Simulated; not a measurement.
# Yb2Br4, PBE: a self-consistent calculation at fixed positions

Program: an electronic-structure code (development build), plane waves with its own PAW datasets. The cell is strained, with displaced atoms. It was generated, and needn't be a real material.

## Input

Lengths are in Å, energies in eV and positions fractional. Keys for the starting density, mixing and convergence are left out.

```yaml
crystal:
  lattice:
    - [6.643027, -0.006646, -0.024726]
    - [-0.006947, 6.912017, 0.050813]
    - [-0.016298, 0.032042, 4.433278]
  atoms:
    - { symbol: Yb, position: [0.997008, 0.004907, 0.007704] }
    - { symbol: Yb, position: [0.508691, 0.492246, 0.501283] }
    - { symbol: Br, position: [0.260372, 0.343901, 0.983688] }
    - { symbol: Br, position: [0.731953, 0.669236, 0.994328] }
    - { symbol: Br, position: [0.768999, 0.161261, 0.501868] }
    - { symbol: Br, position: [0.227995, 0.835834, 0.484907] }
kpoints:
  mp_grid: { grid: [3, 3, 4], shift: [0.5, 0.5, 0.0] }
magnetization:
  spin_polarized: false
scf:
  occupations: { method: fermi_dirac }
  lower_state_search: "off"
hamiltonian:
  pseudopotentials: { kind: paw }
  xc: pbe
basis:
  ecutwfc: 420
```

## Result

- Free energy: -38734.0898 eV per cell, -6455.6816 eV per atom (its zero depends on the PAW datasets)
- Energy extrapolated to zero smearing: -38734.0834 eV per cell
- Valence electrons: 76
- k-points at the start of the run: 19
- Spin: not polarised

Electrons near each atom are the smooth valence density's integral over a sphere (radii in Å: Yb 1.40, Br 1.40). The spheres may overlap, only waves up to 11 Å⁻¹ are summed, and the values aren't ionic charges.

| Atom | Electrons |
|---|---|
| Yb 1 | 22.06 |
| Yb 2 | 22.04 |
| Br 3 | 6.13 |
| Br 4 | 6.14 |
| Br 5 | 6.15 |
| Br 6 | 6.13 |

Long-wave Fourier components of the smooth valence density, as the integral over the cell of the density times exp(-iG·r), in electrons:

| h k l | d, Å | Re | Im |
|---|---|---|---|
| 0 1 0 | 6.912 | 0.02 | -1.40 |
| 1 0 0 | 6.643 | 0.50 | 1.55 |
| 1 -1 0 | 4.794 | 41.1 | -0.51 |
| 1 1 0 | 4.785 | 41.2 | -0.06 |
| 0 0 1 | 4.433 | -0.03 | -0.53 |
| 0 1 1 | 3.756 | 29.0 | -1.03 |
| 0 1 -1 | 3.707 | 27.8 | 2.01 |
| 1 0 -1 | 3.700 | 35.0 | 0.45 |
| 1 0 1 | 3.675 | 34.6 | -1.81 |
| 0 2 0 | 3.456 | 28.9 | 0.85 |
| 2 0 0 | 3.321 | 21.6 | -1.69 |
| 1 -1 -1 | 3.280 | 11.6 | 3.10 |
| 1 1 1 | 3.260 | -11.7 | -1.47 |
| 1 1 -1 | 3.244 | -11.1 | 1.18 |

This state isn't known to be the ground state.
